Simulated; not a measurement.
# In4Sb8S16Cl4, a composed functional: a self-consistent calculation at fixed positions

Program: an electronic-structure code (development build), plane waves with its own PAW datasets. The cell is a crystal's, with a point defect. It was generated, and needn't be a real material.

## Input

Lengths are in Å, energies in eV and positions fractional. Keys for the starting density, mixing and convergence are left out.

```yaml
crystal:
  lattice:
    - [0.048872, 7.353472, -0.0211]
    - [9.669516, -1.775321, 0.212474]
    - [-4.672425, 1.837076, -10.231608]
  atoms:
    - { symbol: In, position: [0.119695, 0.899591, 0.577605] }
    - { symbol: In, position: [0.576782, 0.902657, 0.546503] }
    - { symbol: In, position: [0.411303, 0.093815, 0.42786] }
    - { symbol: In, position: [0.917147, 0.100734, 0.447222] }
    - { symbol: Sb, position: [0.260076, 0.693846, 0.772876] }
    - { symbol: Sb, position: [0.738619, 0.691535, 0.759073] }
    - { symbol: S, position: [0.254635, 0.287371, 0.212838] }
    - { symbol: Sb, position: [0.797649, 0.325938, 0.234841] }
    - { symbol: Sb, position: [0.355061, 0.686459, 0.057861] }
    - { symbol: Sb, position: [0.916783, 0.729168, 0.104983] }
    - { symbol: Sb, position: [0.117327, 0.307645, 0.911376] }
    - { symbol: Sb, position: [0.55715, 0.266896, 0.874816] }
    - { symbol: S, position: [0.110748, 0.473533, 0.126418] }
    - { symbol: S, position: [0.598032, 0.539482, 0.131755] }
    - { symbol: S, position: [0.387552, 0.511131, 0.890981] }
    - { symbol: S, position: [0.902407, 0.475134, 0.858153] }
    - { symbol: S, position: [0.233752, 0.832945, 0.004948] }
    - { symbol: Sb, position: [0.671643, 0.784509, 0.98241] }
    - { symbol: S, position: [0.25671, 0.17298, 0.993764] }
    - { symbol: S, position: [0.825844, 0.1849, 0.953051] }
    - { symbol: S, position: [0.98684, 0.857544, 0.754701] }
    - { symbol: S, position: [0.532741, 0.845477, 0.783489] }
    - { symbol: S, position: [0.468226, 0.143678, 0.215851] }
    - { symbol: S, position: [0.979313, 0.123096, 0.193459] }
    - { symbol: Cl, position: [0.276552, 0.69898, 0.493425] }
    - { symbol: Cl, position: [0.777442, 0.693867, 0.499744] }
    - { symbol: Cl, position: [0.219309, 0.329776, 0.534335] }
    - { symbol: Cl, position: [0.691198, 0.309172, 0.543927] }
    - { symbol: S, position: [0.177433, 0.935123, 0.351759] }
    - { symbol: S, position: [0.621453, 0.909457, 0.331013] }
    - { symbol: S, position: [0.389909, 0.040322, 0.657157] }
    - { symbol: S, position: [0.876562, 0.077436, 0.619573] }
kpoints:
  mp_grid: { grid: [3, 2, 2], shift: [0.0, 0.5, 0.5] }
magnetization:
  spin_polarized: false
scf:
  occupations: { method: cold, width: 0.0393 }
  lower_state_search: "off"
hamiltonian:
  pseudopotentials: { kind: paw }
  xc:
    exchange: { pbe: { weight: 1.0, kappa: 0.473, mu: 0.1282 } }
    correlation: { pbe: { weight: 1.0, beta: 0.0543 } }
basis:
  ecutwfc: 420
```

## Result

- Free energy: -91674.2757 eV per cell, -2864.8211 eV per atom (its zero depends on the PAW datasets)
- Energy extrapolated to zero smearing: -91674.2757 eV per cell
- Valence electrons: 296
- k-points at the start of the run: 6
- Spin: not polarised

Electrons near each atom are the smooth valence density's integral over a sphere (radii in Å: In 1.40, Sb 1.40, S 1.32, Cl 1.28). The spheres may overlap, only waves up to 11 Å⁻¹ are summed, and the values aren't ionic charges.

| Atom | Electrons |
|---|---|
| In 1 | 11.96 |
| In 2 | 12.07 |
| In 3 | 11.84 |
| In 4 | 11.81 |
| Sb 5 | 13.17 |
| Sb 6 | 13.74 |
| S 7 | 5.18 |
| Sb 8 | 12.87 |
| Sb 9 | 14.11 |
| Sb 10 | 12.97 |
| Sb 11 | 13.45 |
| Sb 12 | 12.85 |
| S 13 | 5.41 |
| S 14 | 5.09 |
| S 15 | 5.99 |
| S 16 | 5.12 |
| S 17 | 5.68 |
| Sb 18 | 13.61 |
| S 19 | 5.39 |
| S 20 | 5.30 |
| S 21 | 5.58 |
| S 22 | 5.66 |
| S 23 | 5.19 |
| S 24 | 5.24 |
| Cl 25 | 6.34 |
| Cl 26 | 6.20 |
| Cl 27 | 6.15 |
| Cl 28 | 6.16 |
| S 29 | 5.58 |
| S 30 | 5.40 |
| S 31 | 5.97 |
| S 32 | 5.69 |

Long-wave Fourier components of the smooth valence density, as its integral over the cell times exp(-iG·r), in electrons:

| h k l | d, Å | Re | Im |
|---|---|---|---|
| 0 0 1 | 10.124 | 18.1 | 17.7 |
| 0 1 -1 | 8.756 | -24.5 | 12.6 |
| 0 1 0 | 8.715 | 20.5 | 19.2 |
| 1 0 0 | 7.210 | -5.04 | 2.18 |
| 1 -1 1 | 6.196 | 5.98 | 19.6 |
| 1 0 1 | 6.152 | 4.29 | -11.1 |
| 1 -1 0 | 5.899 | -2.75 | 8.69 |
| 1 0 -1 | 5.628 | -5.44 | 6.71 |
| 0 1 -2 | 5.553 | -14.3 | 5.02 |
| 0 1 1 | 5.521 | -72.6 | 4.62 |
| 1 1 0 | 5.266 | -4.86 | -10.2 |
| 1 1 -1 | 5.095 | -1.24 | 3.76 |
| 0 0 2 | 5.062 | 30.6 | 0.96 |
| 0 2 -1 | 4.842 | -39.3 | 11.6 |

This state isn't known to be the ground state.
